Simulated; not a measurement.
# C6H12, a composed functional: a self-consistent calculation at fixed positions

Program: an electronic-structure code (development build), plane waves with its own PAW datasets. The system is an isolated atom, molecule or cluster in a periodic box.

## Input

Lengths are in Å, energies in eV and positions fractional. Keys for the starting density, mixing and convergence are left out.

```yaml
crystal:
  lattice:
    - [11.980727, 0.0, 0.0]
    - [0.0, 13.271092, 0.0]
    - [0.0, 0.0, 12.163742]
  atoms:
    - { symbol: C, position: [0.427648771, 0.599564039, 0.38631408] }
    - { symbol: C, position: [0.490389987, 0.613995128, 0.494528591] }
    - { symbol: C, position: [0.431681887, 0.53906314, 0.579933972] }
    - { symbol: C, position: [0.605171137, 0.593557502, 0.491221034] }
    - { symbol: C, position: [0.417783328, 0.443380249, 0.565940019] }
    - { symbol: C, position: [0.466949301, 0.391678639, 0.469614718] }
    - { symbol: H, position: [0.477053498, 0.548144997, 0.33900176] }
    - { symbol: H, position: [0.434566826, 0.676694271, 0.347568993] }
    - { symbol: H, position: [0.344180269, 0.578309722, 0.394708789] }
    - { symbol: H, position: [0.468632119, 0.689284808, 0.529146745] }
    - { symbol: H, position: [0.396008623, 0.57859124, 0.66099824] }
    - { symbol: H, position: [0.655819731, 0.660208692, 0.51961192] }
    - { symbol: H, position: [0.625578613, 0.578466196, 0.405944934] }
    - { symbol: H, position: [0.628720319, 0.526984013, 0.540404856] }
    - { symbol: H, position: [0.380479552, 0.399696749, 0.632164548] }
    - { symbol: H, position: [0.458758494, 0.310715192, 0.480088642] }
    - { symbol: H, position: [0.545077962, 0.41546943, 0.444160313] }
    - { symbol: H, position: [0.402322567, 0.412091247, 0.404955382] }
kpoints:
  mp_grid: { grid: [1, 1, 1], shift: [0.0, 0.0, 0.0] }
magnetization:
  spin_polarized: false
scf:
  occupations: { method: methfessel_paxton, width: 0.0209 }
  lower_state_search: "off"
hamiltonian:
  pseudopotentials: { kind: paw }
  xc:
    exchange: { pbe: { weight: 1.0, kappa: 0.792, mu: 0.2612 } }
    correlation: lyp
basis:
  ecutwfc: 420
```

## Result

- Free energy: -1709.9270 eV per cell, -94.9959 eV per atom (its zero depends on the PAW datasets)
- Energy extrapolated to zero smearing: -1709.9270 eV per cell
- Valence electrons: 36
- k-points at the start of the run: 1
- Spin: not polarised

Electrons near each atom are the smooth valence density's integral over a sphere (radii in Å: C 1.06, H 0.66). The spheres may overlap, only waves up to 11 Å⁻¹ are summed, and the values aren't ionic charges.

| Atom | Electrons |
|---|---|
| C 1 | 4.67 |
| C 2 | 4.76 |
| C 3 | 4.53 |
| C 4 | 4.79 |
| C 5 | 4.77 |
| C 6 | 4.71 |
| H 7 | 0.91 |
| H 8 | 0.84 |
| H 9 | 0.94 |
| H 10 | 0.87 |
| H 11 | 0.77 |
| H 12 | 0.84 |
| H 13 | 0.90 |
| H 14 | 0.87 |
| H 15 | 0.88 |
| H 16 | 0.89 |
| H 17 | 0.95 |
| H 18 | 0.83 |

Long-wave Fourier components of the smooth valence density, as its integral over the cell times exp(-iG·r), in electrons:

| h k l | d, Å | Re | Im |
|---|---|---|---|
| 0 1 0 | 13.271 | -28.4 | 6.10 |
| 0 0 1 | 12.164 | -30.7 | -1.84 |
| 1 0 0 | 11.981 | -30.4 | -5.00 |
| 0 1 1 | 8.967 | 26.1 | -3.96 |
| 0 1 -1 | 8.967 | 22.2 | -5.63 |
| 1 1 0 | 8.893 | 22.3 | -0.53 |
| 1 -1 0 | 8.893 | 25.5 | 8.92 |
| 1 0 1 | 8.536 | 26.3 | 5.01 |
| 1 0 -1 | 8.536 | 25.7 | 1.53 |
| 1 1 1 | 7.179 | -20.6 | -0.86 |
| 1 1 -1 | 7.179 | -16.4 | 2.54 |
| 1 -1 1 | 7.179 | -21.3 | -6.40 |
| 1 -1 -1 | 7.179 | -23.2 | -6.47 |
| 0 2 0 | 6.636 | 11.6 | -8.31 |

This state isn't known to be the ground state.
